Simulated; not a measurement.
# Y2Ni4, a composed functional: a self-consistent calculation at fixed positions

Program: an electronic-structure code (development build), plane waves with its own PAW datasets. The cell is a known structure type with other elements put in, then strained and with its atoms displaced. It was generated, and needn't be a real material.

## Input

Lengths are in Å, energies in eV and positions fractional. Keys for the starting density, mixing and convergence are left out.

```yaml
crystal:
  lattice:
    - [-0.038488, 3.590006, 3.499234]
    - [3.436285, 0.012461, 3.448285]
    - [3.446365, 3.549138, 0.00238]
  atoms:
    - { symbol: "Y", position: [0.987466, 0.000987, 0.011891] }
    - { symbol: "Y", position: [0.245111, 0.253403, 0.250004] }
    - { symbol: Ni, position: [0.616403, 0.62715, 0.629826] }
    - { symbol: Ni, position: [0.106837, 0.622995, 0.643405] }
    - { symbol: Ni, position: [0.650112, 0.619407, 0.09198] }
    - { symbol: Ni, position: [0.627066, 0.125601, 0.606607] }
kpoints:
  mp_grid: { grid: [5, 5, 5], shift: [0.5, 0.5, 0.5] }
magnetization:
  spin_polarized: false
scf:
  occupations: { method: fermi_dirac, width: 0.0153 }
  lower_state_search: "off"
hamiltonian:
  pseudopotentials: { kind: paw }
  xc: { exchange: r2scan, correlation: pbesol }
basis:
  ecutwfc: 500
```

## Result

- Free energy: -31133.6558 eV per cell, -5188.9426 eV per atom (its zero depends on the PAW datasets)
- Energy extrapolated to zero smearing: -31133.6553 eV per cell
- Valence electrons: 94
- k-points at the start of the run: 63
- Spin: not polarised

Electrons near each atom are the smooth valence density's integral over a sphere (radii in Å: Y 1.40, Ni 1.38). The spheres may overlap, only waves up to 11 Å⁻¹ are summed, and the values aren't ionic charges.

| Atom | Electrons |
|---|---|
| Y 1 | 9.09 |
| Y 2 | 9.04 |
| Ni 3 | 18.00 |
| Ni 4 | 18.03 |
| Ni 5 | 18.06 |
| Ni 6 | 17.99 |

Long-wave Fourier components of the smooth valence density, as its integral over the cell times exp(-iG·r), in electrons:

| h k l | d, Å | Re | Im |
|---|---|---|---|
| 1 0 0 | 4.089 | -11.9 | 17.7 |
| 1 1 1 | 4.029 | -12.7 | -16.6 |
| 0 0 1 | 4.027 | -12.2 | 16.8 |
| 0 1 0 | 4.010 | -15.3 | 14.2 |
| 1 0 1 | 3.563 | 1.18 | -0.11 |
| 1 1 0 | 3.472 | -2.79 | 0.39 |
| 0 1 1 | 3.460 | -7.29 | -0.79 |
| 2 1 1 | 2.506 | 8.30 | -1.70 |
| 1 -1 0 | 2.492 | 7.98 | -2.10 |
| 1 1 2 | 2.473 | 8.27 | -2.22 |
| 1 0 -1 | 2.468 | 9.02 | 1.79 |
| 0 1 -1 | 2.468 | 8.24 | 5.52 |
| 1 2 1 | 2.434 | 7.87 | 0.54 |
| 2 0 1 | 2.154 | 15.7 | 22.3 |

This state isn't known to be the ground state.
